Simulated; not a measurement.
# YNaS2, r2SCANh: a self-consistent calculation at fixed positions

Program: an electronic-structure code (development build), plane waves with its own PAW datasets. The cell is strained, with displaced atoms. It was generated, and needn't be a real material.

## Input

Lengths are in Å, energies in eV and positions fractional. Keys for the starting density, mixing and convergence are left out.

```yaml
crystal:
  lattice:
    - [3.82307, -0.011046, -0.001668]
    - [-1.921101, 3.300823, 0.009629]
    - [-1.917514, 1.120937, 6.349417]
  atoms:
    - { symbol: "Y", position: [0.432765, 0.556919, 0.46124] }
    - { symbol: Na, position: [0.95532, 0.874679, 0.959164] }
    - { symbol: S, position: [0.334698, 0.804124, 0.719677] }
    - { symbol: S, position: [0.719446, 0.232826, 0.228515] }
kpoints:
  mp_grid: { grid: [3, 3, 2], shift: [0, 0, 0] }
magnetization:
  spin_polarized: false
scf:
  occupations: { method: gaussian, width: 0.0221 }
hamiltonian:
  pseudopotentials: { kind: paw }
  xc: r2scanh
basis:
  ecutwfc: 500
```

## Result

The hybrid ran on the mesh above. Its free energy and density were then corrected to a 6×6×3 mesh, by adding the change that an r2SCAN run showed between the two meshes.

- Free energy: -7166.8492 eV per cell, -1791.7123 eV per atom (its zero depends on the PAW datasets)
- Valence electrons: 32
- k-points at the start of the run: 10
- Spin: not polarised

Electrons near each atom are the smooth valence density's integral over a sphere (radii in Å: Y 1.40, Na 1.40, S 1.32). The spheres may overlap, only waves up to 11 Å⁻¹ are summed, and the values aren't ionic charges.

| Atom | Electrons |
|---|---|
| Y 1 | 9.05 |
| Na 2 | 8.54 |
| S 3 | 5.56 |
| S 4 | 5.56 |

Long-wave Fourier components of the smooth valence density, as the integral over the cell of the density times exp(-iG·r), in electrons:

| h k l | d, Å | Re | Im |
|---|---|---|---|
| 0 0 1 | 6.346 | -1.00 | -0.09 |
| 1 -1 -1 | 3.268 | 1.09 | -7.96 |
| 1 0 0 | 3.251 | -0.79 | -0.08 |
| 0 1 0 | 3.244 | 0.91 | 6.73 |
| 0 0 2 | 3.173 | 5.21 | 4.07 |
| 1 -1 0 | 3.127 | 4.03 | 0.95 |
| 0 1 1 | 3.119 | 3.11 | 4.97 |
| 1 0 -1 | 3.115 | 7.10 | 2.92 |
| 1 -1 -2 | 2.725 | 11.9 | -5.78 |
| 1 0 1 | 2.714 | 13.5 | 6.09 |
| 0 1 -1 | 2.703 | 13.4 | -0.54 |
| 0 1 2 | 2.498 | -2.98 | 5.30 |
| 1 -1 1 | 2.496 | 3.46 | -5.18 |
| 1 0 -2 | 2.491 | 3.17 | -1.90 |

This state isn't known to be the ground state.
